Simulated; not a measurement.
# IAs, PBEsol: a self-consistent calculation at fixed positions

Program: an electronic-structure code (development build), plane waves with its own PAW datasets. The cell is a known structure type with other elements put in, then strained and with its atoms displaced. It was generated, and needn't be a real material.

## Input

Lengths are in Å, energies in eV and positions fractional. Keys for the starting density, mixing and convergence are left out.

```yaml
crystal:
  lattice:
    - [-0.005077, 3.198208, 3.22469]
    - [3.210951, -0.010614, 3.230227]
    - [3.153397, 3.146191, 0.04694]
  atoms:
    - { symbol: I, position: [0.008251, 0.000704, 0.995746] }
    - { symbol: As, position: [0.484957, 0.508735, 0.503833] }
kpoints:
  mp_grid: { grid: [5, 5, 5], shift: [0.5, 0.0, 0.0] }
magnetization:
  spin_polarized: false
scf:
  occupations: { method: fermi_dirac }
  lower_state_search: "off"
hamiltonian:
  pseudopotentials: { kind: paw }
  xc: pbesol
basis:
  ecutwfc: 420
```

## Result

- Free energy: -12244.1448 eV per cell, -6122.0724 eV per atom (its zero depends on the PAW datasets)
- Energy extrapolated to zero smearing: -12244.1182 eV per cell
- Valence electrons: 32
- k-points at the start of the run: 63
- Spin: not polarised

Electrons near each atom are the smooth valence density's integral over a sphere (radii in Å: I 1.40, As 1.40). The spheres may overlap, only waves up to 11 Å⁻¹ are summed, and the values aren't ionic charges.

| Atom | Electrons |
|---|---|
| I 1 | 14.91 |
| As 2 | 13.56 |

Long-wave Fourier components of the smooth valence density, as its integral over the cell times exp(-iG·r), in electrons:

| h k l | d, Å | Re | Im |
|---|---|---|---|
| 0 1 0 | 3.710 | 0.53 | 0.56 |
| 1 0 0 | 3.702 | 0.54 | -1.65 |
| 1 1 1 | 3.693 | 0.50 | -0.52 |
| 0 0 1 | 3.622 | 0.47 | 0.57 |
| 1 1 0 | 3.204 | 20.9 | -0.19 |
| 0 1 1 | 3.184 | 20.8 | -0.58 |
| 1 0 1 | 3.177 | 20.8 | 0.46 |
| 1 2 1 | 2.277 | 15.6 | -0.57 |
| 1 -1 0 | 2.272 | 15.5 | 0.84 |
| 2 1 1 | 2.271 | 15.5 | 0.27 |
| 0 1 -1 | 2.241 | 15.4 | -0.48 |
| 1 0 -1 | 2.240 | 15.3 | 0.36 |
| 1 1 2 | 2.227 | 15.3 | -0.09 |
| 2 2 1 | 1.942 | -0.72 | -0.92 |

This state isn't known to be the ground state.
